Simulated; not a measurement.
# YRh3B, PBE: a self-consistent calculation at fixed positions

Program: an electronic-structure code (development build), plane waves with its own PAW datasets. The cell is a slab in vacuum. It was generated, and needn't be a real material.

## Input

Lengths are in Å, energies in eV and positions fractional. Keys for the starting density, mixing and convergence are left out.

```yaml
crystal:
  lattice:
    - [4.210405, 0.0, 0.0]
    - [7.6e-05, -4.158098, 0.0]
    - [0.0, 0.0, 19.32981677]
  atoms:
    - { symbol: "Y", position: [0.027881, 0.019607, 0.43973516] }
    - { symbol: Rh, position: [0.484319, 0.546737, 0.44204831] }
    - { symbol: Rh, position: [0.536585, 0.995275, 0.56026484] }
    - { symbol: Rh, position: [0.958397, 0.524947, 0.53852291] }
    - { symbol: B, position: [0.50816, 0.530997, 0.54957086] }
kpoints:
  mp_grid: { grid: [4, 4, 1], shift: [0.0, 0.5, 0.0] }
magnetization:
  spin_polarized: false
scf:
  occupations: { method: fermi_dirac }
hamiltonian:
  pseudopotentials: { kind: paw }
  xc: pbe
efield:
  axis: 3
  dipole_correction: true
  amplitude: -0.166
basis:
  ecutwfc: 420
```

## Result

- Free energy: -23212.1742 eV per cell, -4642.4348 eV per atom (its zero depends on the PAW datasets)
- Energy extrapolated to zero smearing: -23212.0936 eV per cell
- Valence electrons: 65
- k-points at the start of the run: 8
- Spin: not polarised

Electrons near each atom are the smooth valence density's integral over a sphere (radii in Å: Y 1.40, Rh 1.40, B 1.15). The spheres may overlap, only waves up to 11 Å⁻¹ are summed, and the values aren't ionic charges.

| Atom | Electrons |
|---|---|
| Y 1 | 8.90 |
| Rh 2 | 16.30 |
| Rh 3 | 16.28 |
| Rh 4 | 16.45 |
| B 5 | 3.37 |

Long-wave Fourier components of the smooth valence density, as its integral over the cell times exp(-iG·r), in electrons:

| h k l | d, Å | Re | Im |
|---|---|---|---|
| 0 0 1 | 19.330 | -60.4 | 1.24 |
| 0 0 2 | 9.665 | 47.8 | -2.66 |
| 0 0 3 | 6.443 | -30.3 | 4.23 |
| 0 0 4 | 4.832 | 11.8 | -5.72 |
| 1 0 0 | 4.210 | -8.37 | 4.02 |
| 0 1 0 | 4.158 | -7.49 | 5.87 |
| 1 0 1 | 4.114 | 4.41 | -3.92 |
| 1 0 -1 | 4.114 | 10.1 | -3.76 |
| 0 1 1 | 4.065 | 7.79 | -2.42 |
| 0 1 -1 | 4.065 | 7.23 | -8.59 |
| 0 0 5 | 3.866 | 4.55 | 6.89 |
| 1 0 2 | 3.860 | 0.94 | 3.16 |
| 1 0 -2 | 3.860 | -9.50 | 3.50 |
| 0 1 2 | 3.820 | -8.01 | -0.92 |

This state isn't known to be the ground state.
